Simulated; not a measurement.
# O6Ni2Hg2, PBE with on-site exact exchange: a self-consistent calculation at fixed positions

Program: an electronic-structure code (development build), plane waves with its own PAW datasets. The cell is a known structure type with other elements put in, at an estimated volume. It was generated, and needn't be a real material.

## Input

Lengths are in Å, energies in eV and positions fractional. Keys for the starting density, mixing and convergence are left out.

```yaml
crystal:
  lattice:
    - [2.60822488, 4.51757776, 0.0]
    - [-2.60822488, 4.51757776, 0.0]
    - [-2.60822488, 1.50585562, 4.39837135]
  atoms:
    - { symbol: O, position: [0.665, 0.085, 0.75] }
    - { symbol: O, position: [0.25, 0.915, 0.75] }
    - { symbol: O, position: [0.835, 0.5, 0.75] }
    - { symbol: O, position: [0.75, 0.085, 0.25] }
    - { symbol: O, position: [0.335, 0.915, 0.25] }
    - { symbol: O, position: [0.165, 0.5, 0.25] }
    - { symbol: Ni, position: [0.0, 0.0, 0.0] }
    - { symbol: Ni, position: [0.5, 0.0, 0.5] }
    - { symbol: Hg, position: [0.25, 0.5, 0.75] }
    - { symbol: Hg, position: [0.75, 0.5, 0.25] }
kpoints:
  mp_grid: { grid: [4, 5, 4], shift: [0.0, 0.5, 0.0] }
magnetization:
  spin_polarized: true
scf:
  occupations: { method: gaussian, width: 0.1215 }
hamiltonian:
  pseudopotentials: { kind: paw }
  xc: pbe
  hubbard:
    projectors: all-electron-ortho-atomic
    sites: [{ species: Ni, l: d, exx: { coeff: 0.16 } }]
basis:
  ecutwfc: 420
```

## Result

- Free energy: -42684.0400 eV per cell, -4268.4040 eV per atom (its zero depends on the PAW datasets)
- Energy extrapolated to zero smearing: -42684.0218 eV per cell
- Valence electrons: 112
- k-points at the start of the run: 42
- Spin: collinear
- Total spin moment of the cell: about 0.0 μB

Electrons near each atom are the smooth valence density's integral over a sphere (radii in Å: O 0.95, Ni 1.38, Hg 1.40). The spheres may overlap, only waves up to 11 Å⁻¹ are summed, and the values aren't ionic charges. The spin moments are the program's own, from other spheres that don't overlap.

| Atom | Electrons | Spin moment, μB |
|---|---|---|
| O 1 | 5.61 | -0.22 |
| O 2 | 5.61 | -0.22 |
| O 3 | 5.61 | -0.22 |
| O 4 | 5.61 | -0.22 |
| O 5 | 5.61 | -0.22 |
| O 6 | 5.61 | -0.22 |
| Ni 7 | 18.57 | 0.74 |
| Ni 8 | 18.57 | 0.74 |
| Hg 9 | 18.59 | -0.07 |
| Hg 10 | 18.59 | -0.07 |

Long-wave Fourier components of the smooth valence density, as its integral over the cell times exp(-iG·r), in electrons:

| h k l | d, Å | Re | Im |
|---|---|---|---|
| 1 1 1 | 3.728 | 7.30 | 0.00 |
| 1 0 -1 | 3.728 | 7.30 | 0.00 |
| 0 1 0 | 3.728 | 7.30 | 0.00 |
| 0 1 2 | 2.664 | 41.6 | 0.00 |
| 1 0 1 | 2.664 | 41.6 | 0.00 |
| 1 1 -1 | 2.664 | 41.6 | 0.00 |
| 2 1 0 | 2.608 | 37.0 | 0.00 |
| 1 2 1 | 2.608 | 37.0 | 0.00 |
| 1 -1 -1 | 2.608 | 37.0 | 0.00 |
| 1 2 2 | 2.243 | -13.1 | 0.00 |
| 2 1 -1 | 2.243 | -13.0 | 0.00 |
| 1 2 0 | 2.243 | 13.0 | 0.00 |
| 1 -1 -2 | 2.243 | 13.0 | 0.00 |
| 2 1 1 | 2.243 | 13.0 | 0.00 |

This state isn't known to be the ground state.
